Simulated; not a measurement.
# KCl, r2SCAN: a self-consistent calculation at fixed positions

Program: an electronic-structure code (development build), plane waves with its own PAW datasets. The cell is a known structure type with other elements put in, at an estimated volume. It was generated, and needn't be a real material.

## Input

Lengths are in Å, energies in eV and positions fractional. Keys for the starting density, mixing and convergence are left out.

```yaml
crystal:
  lattice:
    - [3.983064, 0.0, 0.0]
    - [0.0, 3.983064, 0.0]
    - [0.0, 0.0, 3.983064]
  atoms:
    - { symbol: K, position: [0.0, 0.0, 0.0] }
    - { symbol: Cl, position: [0.5, 0.5, 0.5] }
kpoints:
  mp_grid: { grid: [5, 5, 5], shift: [0.0, 0.0, 0.0] }
magnetization:
  spin_polarized: false
scf:
  occupations: { method: fermi_dirac }
  lower_state_search: "off"
hamiltonian:
  pseudopotentials: { kind: paw }
  xc: r2scan
basis:
  ecutwfc: 500
```

## Result

- Free energy: -2630.2866 eV per cell, -1315.1433 eV per atom (its zero depends on the PAW datasets)
- Energy extrapolated to zero smearing: -2630.2866 eV per cell
- Valence electrons: 16
- k-points at the start of the run: 10
- Spin: not polarised

Electrons near each atom are the smooth valence density's integral over a sphere (radii in Å: K 1.40, Cl 1.28). The spheres may overlap, only waves up to 11 Å⁻¹ are summed, and the values aren't ionic charges.

| Atom | Electrons |
|---|---|
| K 1 | 7.79 |
| Cl 2 | 6.20 |

Long-wave Fourier components of the smooth valence density, as its integral over the cell times exp(-iG·r), in electrons:

| h k l | d, Å | Re | Im |
|---|---|---|---|
| 0 0 1 | 3.983 | 1.27 | 0.00 |
| 0 1 0 | 3.983 | 1.27 | 0.00 |
| 1 0 0 | 3.983 | 1.27 | 0.00 |
| 0 1 1 | 2.817 | 7.96 | 0.00 |
| 0 1 -1 | 2.817 | 7.96 | 0.00 |
| 1 0 1 | 2.817 | 7.96 | 0.00 |
| 1 0 -1 | 2.817 | 7.96 | 0.00 |
| 1 1 0 | 2.817 | 7.96 | 0.00 |
| 1 -1 0 | 2.817 | 7.96 | 0.00 |
| 1 1 1 | 2.300 | 1.70 | 0.00 |
| 1 1 -1 | 2.300 | 1.70 | 0.00 |
| 1 -1 1 | 2.300 | 1.70 | 0.00 |
| 1 -1 -1 | 2.300 | 1.70 | 0.00 |
| 0 0 2 | 1.992 | 4.22 | 0.00 |

This state isn't known to be the ground state.
